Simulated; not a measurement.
# Mo4Ni8, PBE: a self-consistent calculation at fixed positions

Program: an electronic-structure code (development build), plane waves with its own PAW datasets. The cell is disordered. It was generated, and needn't be a real material.

## Input

Lengths are in Å, energies in eV and positions fractional. Keys for the starting density, mixing and convergence are left out.

```yaml
crystal:
  lattice:
    - [5.161116, 0.622245, -0.543217]
    - [-0.98804, 5.741473, 0.727161]
    - [-1.131225, -0.26831, 5.202021]
  atoms:
    - { symbol: Mo, position: [0.174334, 0.416314, 0.629754] }
    - { symbol: Mo, position: [0.631069, 0.623206, 0.839608] }
    - { symbol: Mo, position: [0.730764, 0.613443, 0.349152] }
    - { symbol: Mo, position: [0.798757, 0.204738, 0.991582] }
    - { symbol: Ni, position: [0.417152, 0.341165, 0.089601] }
    - { symbol: Ni, position: [0.54569, 0.272548, 0.529723] }
    - { symbol: Ni, position: [0.071437, 0.737687, 0.808796] }
    - { symbol: Ni, position: [0.915304, 0.071519, 0.628127] }
    - { symbol: Ni, position: [0.404861, 0.981824, 0.78207] }
    - { symbol: Ni, position: [0.089224, 0.519037, 0.171444] }
    - { symbol: Ni, position: [0.564865, 0.995593, 0.275982] }
    - { symbol: Ni, position: [0.171833, 0.06214, 0.355119] }
kpoints:
  mp_grid: { grid: [4, 3, 4], shift: [0.0, 0.0, 0.5] }
magnetization:
  spin_polarized: false
scf:
  occupations: { method: fermi_dirac }
  lower_state_search: "off"
hamiltonian:
  pseudopotentials: { kind: paw }
  xc: pbe
basis:
  ecutwfc: 420
```

## Result

- Free energy: -66534.6645 eV per cell, -5544.5554 eV per atom (its zero depends on the PAW datasets)
- Energy extrapolated to zero smearing: -66534.4623 eV per cell
- Valence electrons: 200
- k-points at the start of the run: 24
- Spin: not polarised

Electrons near each atom are the smooth valence density's integral over a sphere (radii in Å: Mo 1.40, Ni 1.38). The spheres may overlap, only waves up to 11 Å⁻¹ are summed, and the values aren't ionic charges.

| Atom | Electrons |
|---|---|
| Mo 1 | 13.05 |
| Mo 2 | 13.00 |
| Mo 3 | 12.90 |
| Mo 4 | 12.96 |
| Ni 5 | 18.50 |
| Ni 6 | 18.69 |
| Ni 7 | 18.26 |
| Ni 8 | 18.37 |
| Ni 9 | 18.23 |
| Ni 10 | 18.25 |
| Ni 11 | 18.20 |
| Ni 12 | 18.09 |

Long-wave Fourier components of the smooth valence density, as the integral over the cell of the density times exp(-iG·r), in electrons:

| h k l | d, Å | Re | Im |
|---|---|---|---|
| 0 1 0 | 5.835 | 9.99 | -24.3 |
| 0 0 1 | 5.034 | -6.29 | 3.06 |
| 1 0 0 | 4.955 | -8.34 | -7.90 |
| 1 0 -1 | 4.259 | -2.90 | -12.8 |
| 0 1 1 | 3.999 | -35.1 | 21.5 |
| 1 -1 0 | 3.835 | -7.83 | -18.2 |
| 1 1 0 | 3.721 | -11.9 | 21.5 |
| 0 1 -1 | 3.648 | -6.72 | 3.75 |
| 1 -1 -1 | 3.625 | -17.5 | 7.03 |
| 1 1 -1 | 3.281 | -4.40 | -16.0 |
| 1 0 1 | 3.082 | -2.77 | 4.77 |
| 0 2 0 | 2.917 | 24.5 | -17.8 |
| 1 1 1 | 2.769 | -3.26 | 33.0 |
| 1 -1 1 | 2.684 | -9.94 | 0.21 |

This state isn't known to be the ground state. Spin polarisation was switched off, and a magnetic state may lie much lower.
